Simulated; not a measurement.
# V2Eu2Se6, PBE: a self-consistent calculation at fixed positions

Program: an electronic-structure code (development build), plane waves with its own PAW datasets. The cell is a known structure type with other elements put in, at an estimated volume. It was generated, and needn't be a real material.

## Input

Lengths are in Å, energies in eV and positions fractional. Keys for the starting density, mixing and convergence are left out.

```yaml
crystal:
  lattice:
    - [3.474192, 6.017475, 0.0]
    - [-3.474192, 6.017475, 0.0]
    - [0.0, 0.0, 5.819706]
  atoms:
    - { symbol: V, position: [0.0, 0.0, 0.0] }
    - { symbol: V, position: [0.0, 0.0, 0.5] }
    - { symbol: Eu, position: [0.3333, 0.3334, 0.75] }
    - { symbol: Eu, position: [0.6666, 0.6667, 0.25] }
    - { symbol: Se, position: [0.1684, 0.1684, 0.25] }
    - { symbol: Se, position: [0.8316, 0.3368, 0.75] }
    - { symbol: Se, position: [0.6632, 0.1684, 0.25] }
    - { symbol: Se, position: [0.8316, 0.8316, 0.75] }
    - { symbol: Se, position: [0.1684, 0.6632, 0.25] }
    - { symbol: Se, position: [0.3368, 0.8316, 0.75] }
kpoints:
  mp_grid: { grid: [3, 3, 3], shift: [0.0, 0.0, 0.0] }
magnetization:
  spin_polarized: false
scf:
  occupations: { method: fermi_dirac, width: 0.0175 }
  lower_state_search: "off"
hamiltonian:
  pseudopotentials: { kind: paw }
  xc: pbe
basis:
  ecutwfc: 420
```

## Result

- Free energy: -56167.7665 eV per cell, -5616.7766 eV per atom (its zero depends on the PAW datasets)
- Energy extrapolated to zero smearing: -56167.7191 eV per cell
- Valence electrons: 156
- k-points at the start of the run: 8
- Spin: not polarised

Electrons near each atom are the smooth valence density's integral over a sphere (radii in Å: V 1.40, Eu 1.40, Se 1.40). The spheres may overlap, only waves up to 11 Å⁻¹ are summed, and the values aren't ionic charges.

| Atom | Electrons |
|---|---|
| V 1 | 12.36 |
| V 2 | 12.36 |
| Eu 3 | 14.55 |
| Eu 4 | 14.55 |
| Se 5 | 15.06 |
| Se 6 | 15.06 |
| Se 7 | 15.06 |
| Se 8 | 15.06 |
| Se 9 | 15.06 |
| Se 10 | 15.06 |

Long-wave Fourier components of the smooth valence density, as its integral over the cell times exp(-iG·r), in electrons:

| h k l | d, Å | Re | Im |
|---|---|---|---|
| 0 1 0 | 6.018 | 21.9 | 0.00 |
| 1 0 0 | 6.018 | 21.9 | 0.00 |
| 1 1 0 | 6.018 | 21.9 | 0.00 |
| 0 1 1 | 4.183 | -2.06 | -0.01 |
| 0 1 -1 | 4.183 | 2.06 | 0.01 |
| 1 0 1 | 4.183 | -2.06 | 0.01 |
| 1 0 -1 | 4.183 | 2.06 | -0.01 |
| 1 1 1 | 4.183 | 2.06 | 0.00 |
| 1 1 -1 | 4.183 | -2.06 | 0.00 |
| 1 -1 0 | 3.474 | 15.9 | 0.01 |
| 1 2 0 | 3.474 | 15.9 | -0.01 |
| 2 1 0 | 3.474 | 15.9 | 0.01 |
| 0 2 0 | 3.009 | -25.7 | 0.01 |
| 2 0 0 | 3.009 | -25.7 | -0.01 |

A later search on this cell and these settings reached a state 12 meV per atom lower, so the state above isn't the ground state.
